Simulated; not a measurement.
# Mn2K3NaO8, BLYP: a self-consistent calculation at fixed positions

Program: an electronic-structure code (development build), plane waves with its own PAW datasets. The cell is a known structure type with other elements put in, at an estimated volume. It was generated, and needn't be a real material.

## Input

Lengths are in Å, energies in eV and positions fractional. Keys for the starting density, mixing and convergence are left out.

```yaml
crystal:
  lattice:
    - [2.90299891, 5.02814047, 0.0]
    - [-2.90299891, 5.02814047, 0.0]
    - [0.0, 0.0, 7.45550745]
  atoms:
    - { symbol: Mn, position: [0.3333, 0.3334, 0.27344] }
    - { symbol: Mn, position: [0.6667, 0.6666, 0.72656] }
    - { symbol: K, position: [0.3333, 0.3334, 0.8326] }
    - { symbol: K, position: [0.6667, 0.6666, 0.1674] }
    - { symbol: K, position: [0.0, 0.0, 0.5] }
    - { symbol: Na, position: [0.0, 0.0, 0.0] }
    - { symbol: O, position: [0.3333, 0.3334, 0.4877] }
    - { symbol: O, position: [0.6667, 0.6666, 0.5123] }
    - { symbol: O, position: [0.18136, 0.18134, 0.1972] }
    - { symbol: O, position: [0.6373, 0.18136, 0.1972] }
    - { symbol: O, position: [0.18134, 0.6373, 0.1972] }
    - { symbol: O, position: [0.3627, 0.81866, 0.8028] }
    - { symbol: O, position: [0.81866, 0.81864, 0.8028] }
    - { symbol: O, position: [0.81864, 0.3627, 0.8028] }
kpoints:
  mp_grid: { grid: [4, 4, 3], shift: [0.0, 0.0, 0.0] }
magnetization:
  spin_polarized: false
scf:
  occupations: { method: fermi_dirac }
  lower_state_search: "off"
hamiltonian:
  pseudopotentials: { kind: paw }
  xc: blyp
basis:
  ecutwfc: 420
```

## Result

- Free energy: -18492.5931 eV per cell, -1320.8995 eV per atom (its zero depends on the PAW datasets)
- Energy extrapolated to zero smearing: -18492.3974 eV per cell
- Valence electrons: 114
- k-points at the start of the run: 17
- Spin: not polarised

Electrons near each atom are the smooth valence density's integral over a sphere (radii in Å: Mn 1.40, K 1.40, Na 1.40, O 0.95). The spheres may overlap, only waves up to 11 Å⁻¹ are summed, and the values aren't ionic charges.

| Atom | Electrons |
|---|---|
| Mn 1 | 18.35 |
| Mn 2 | 18.35 |
| K 3 | 7.86 |
| K 4 | 7.86 |
| K 5 | 7.82 |
| Na 6 | 8.44 |
| O 7 | 5.71 |
| O 8 | 5.71 |
| O 9 | 5.71 |
| O 10 | 5.71 |
| O 11 | 5.71 |
| O 12 | 5.71 |
| O 13 | 5.71 |
| O 14 | 5.71 |

Long-wave Fourier components of the smooth valence density, as its integral over the cell times exp(-iG·r), in electrons:

| h k l | d, Å | Re | Im |
|---|---|---|---|
| 0 0 1 | 7.455 | 4.02 | 0.00 |
| 0 1 0 | 5.028 | -8.28 | 0.00 |
| 1 0 0 | 5.028 | -8.26 | 0.00 |
| 1 1 0 | 5.028 | -8.26 | 0.00 |
| 0 1 1 | 4.169 | -16.4 | 0.00 |
| 0 1 -1 | 4.169 | 27.4 | 0.00 |
| 1 0 1 | 4.169 | -16.4 | 0.00 |
| 1 0 -1 | 4.169 | 27.4 | 0.00 |
| 1 1 1 | 4.169 | 27.4 | 0.00 |
| 1 1 -1 | 4.169 | -16.4 | 0.00 |
| 0 0 2 | 3.728 | -28.5 | 0.00 |
| 0 1 2 | 2.995 | 26.2 | 0.00 |
| 0 1 -2 | 2.995 | 10.2 | 0.00 |
| 1 0 2 | 2.995 | 26.2 | 0.00 |

This state isn't known to be the ground state.
